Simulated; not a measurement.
# Bi4MnSe7, r2SCAN: a self-consistent calculation at fixed positions

Program: an electronic-structure code (development build), plane waves with its own PAW datasets. The cell is a known structure type with other elements put in, at an estimated volume. It was generated, and needn't be a real material.

## Input

Lengths are in Å, energies in eV and positions fractional. Keys for the starting density, mixing and convergence are left out.

```yaml
crystal:
  lattice:
    - [0.0, 4.074664, 0.0]
    - [6.628257, -2.037332, 0.0]
    - [3.092629, 0.0, -11.742484]
  atoms:
    - { symbol: Bi, position: [0.12159, 0.24318, 0.07234] }
    - { symbol: Bi, position: [0.87841, 0.75682, 0.92766] }
    - { symbol: Bi, position: [0.3212, 0.6424, 0.33743] }
    - { symbol: Bi, position: [0.6788, 0.3576, 0.66257] }
    - { symbol: Mn, position: [0.0, 0.0, 0.5] }
    - { symbol: Se, position: [0.969, 0.938, 0.3005] }
    - { symbol: Se, position: [0.031, 0.062, 0.6995] }
    - { symbol: Se, position: [0.2574, 0.5148, 0.8559] }
    - { symbol: Se, position: [0.7426, 0.4852, 0.1441] }
    - { symbol: Se, position: [0.351, 0.702, 0.5473] }
    - { symbol: Se, position: [0.649, 0.298, 0.4527] }
    - { symbol: Se, position: [0.5, 0.0, 0.0] }
kpoints:
  mp_grid: { grid: [5, 3, 2], shift: [0.0, 0.5, 0.0] }
magnetization:
  spin_polarized: false
scf:
  occupations: { method: fermi_dirac }
  lower_state_search: "off"
hamiltonian:
  pseudopotentials: { kind: paw }
  xc: r2scan
total_charge: -1
basis:
  ecutwfc: 500
```

## Result

- Free energy: -91887.5181 eV per cell, -7657.2932 eV per atom (its zero depends on the PAW datasets)
- Energy extrapolated to zero smearing: -91887.4364 eV per cell
- Valence electrons: 188
- k-points at the start of the run: 16
- Spin: not polarised

Electrons near each atom are the smooth valence density's integral over a sphere (radii in Å: Bi 1.40, Mn 1.40, Se 1.40). The spheres may overlap, only waves up to 11 Å⁻¹ are summed, and the values aren't ionic charges.

| Atom | Electrons |
|---|---|
| Bi 1 | 12.73 |
| Bi 2 | 12.73 |
| Bi 3 | 12.73 |
| Bi 4 | 12.73 |
| Mn 5 | 14.16 |
| Se 6 | 15.09 |
| Se 7 | 15.09 |
| Se 8 | 15.04 |
| Se 9 | 15.04 |
| Se 10 | 15.07 |
| Se 11 | 15.07 |
| Se 12 | 15.09 |

Long-wave Fourier components of the smooth valence density, as its integral over the cell times exp(-iG·r), in electrons:

| h k l | d, Å | Re | Im |
|---|---|---|---|
| 0 0 1 | 11.742 | -8.57 | 0.00 |
| 0 1 0 | 6.410 | 2.84 | 0.00 |
| 0 1 1 | 6.347 | -1.99 | 0.00 |
| 0 0 2 | 5.871 | 25.6 | 0.00 |
| 0 1 -1 | 5.106 | -13.4 | 0.00 |
| 0 1 2 | 5.012 | -14.7 | 0.00 |
| 0 0 3 | 3.914 | 6.13 | 0.00 |
| 1 0 0 | 3.883 | 13.6 | 0.00 |
| 1 -1 0 | 3.883 | 13.6 | 0.00 |
| 0 1 -2 | 3.867 | 35.1 | 0.00 |
| 0 1 3 | 3.798 | -7.90 | 0.00 |
| 1 0 1 | 3.775 | 7.61 | 0.00 |
| 1 -1 -1 | 3.775 | 7.61 | 0.00 |
| 1 0 -1 | 3.605 | -11.1 | 0.00 |

This state isn't known to be the ground state.
